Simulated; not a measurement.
# Bi2Sb3Te2S4, PBE: a self-consistent calculation at fixed positions

Program: an electronic-structure code (development build), plane waves with its own PAW datasets. The cell is a known structure type with other elements put in, at an estimated volume. It was generated, and needn't be a real material.

## Input

Lengths are in Å, energies in eV and positions fractional. Keys for the starting density, mixing and convergence are left out.

```yaml
crystal:
  lattice:
    - [4.158987, 0.0, 0.0]
    - [-2.079494, 3.601798, 0.0]
    - [-2.079494, 1.200596, 19.975641]
  atoms:
    - { symbol: Bi, position: [0.05416, 0.94584, 0.16248] }
    - { symbol: Bi, position: [0.94584, 0.05416, 0.83752] }
    - { symbol: Sb, position: [0.77739, 0.22261, 0.33217] }
    - { symbol: Sb, position: [0.22261, 0.77739, 0.66783] }
    - { symbol: Sb, position: [0.5, 0.5, 0.5] }
    - { symbol: Te, position: [0.69161, 0.30839, 0.07483] }
    - { symbol: Te, position: [0.30839, 0.69161, 0.92517] }
    - { symbol: S, position: [0.41621, 0.58379, 0.24863] }
    - { symbol: S, position: [0.58379, 0.41621, 0.75137] }
    - { symbol: S, position: [0.13877, 0.86123, 0.41631] }
    - { symbol: S, position: [0.86123, 0.13877, 0.58369] }
kpoints:
  mp_grid: { grid: [5, 5, 1], shift: [0.5, 0.5, 0.5] }
magnetization:
  spin_polarized: false
scf:
  occupations: { method: fermi_dirac, width: 0.0995 }
  lower_state_search: "off"
hamiltonian:
  pseudopotentials: { kind: paw }
  xc: pbe
basis:
  ecutwfc: 420
```

## Result

- Free energy: -61815.2310 eV per cell, -5619.5665 eV per atom (its zero depends on the PAW datasets)
- Energy extrapolated to zero smearing: -61815.1173 eV per cell
- Valence electrons: 131
- k-points at the start of the run: 9
- Spin: not polarised

Electrons near each atom are the smooth valence density's integral over a sphere (radii in Å: Bi 1.40, Sb 1.40, Te 1.40, S 1.32). The spheres may overlap, only waves up to 11 Å⁻¹ are summed, and the values aren't ionic charges.

| Atom | Electrons |
|---|---|
| Bi 1 | 12.74 |
| Bi 2 | 12.74 |
| Sb 3 | 12.80 |
| Sb 4 | 12.80 |
| Sb 5 | 12.83 |
| Te 6 | 14.10 |
| Te 7 | 14.10 |
| S 8 | 5.21 |
| S 9 | 5.21 |
| S 10 | 5.14 |
| S 11 | 5.14 |

Long-wave Fourier components of the smooth valence density, as its integral over the cell times exp(-iG·r), in electrons:

| h k l | d, Å | Re | Im |
|---|---|---|---|
| 0 0 1 | 19.976 | 4.08 | 0.00 |
| 0 0 2 | 9.988 | -0.81 | 0.00 |
| 0 0 3 | 6.659 | -8.14 | 0.00 |
| 0 0 4 | 4.994 | -16.3 | 0.00 |
| 0 0 5 | 3.995 | -23.8 | 0.00 |
| 0 1 0 | 3.595 | 1.63 | 0.00 |
| 1 0 0 | 3.595 | 1.63 | 0.00 |
| 1 -1 -1 | 3.595 | 1.62 | 0.00 |
| 0 1 1 | 3.576 | -8.24 | 0.00 |
| 1 0 -1 | 3.576 | -8.24 | 0.00 |
| 1 -1 0 | 3.576 | -8.23 | 0.00 |
| 0 1 -1 | 3.502 | 21.6 | 0.00 |
| 1 0 1 | 3.502 | 21.6 | 0.00 |
| 1 -1 -2 | 3.502 | 21.7 | 0.00 |

This state isn't known to be the ground state.
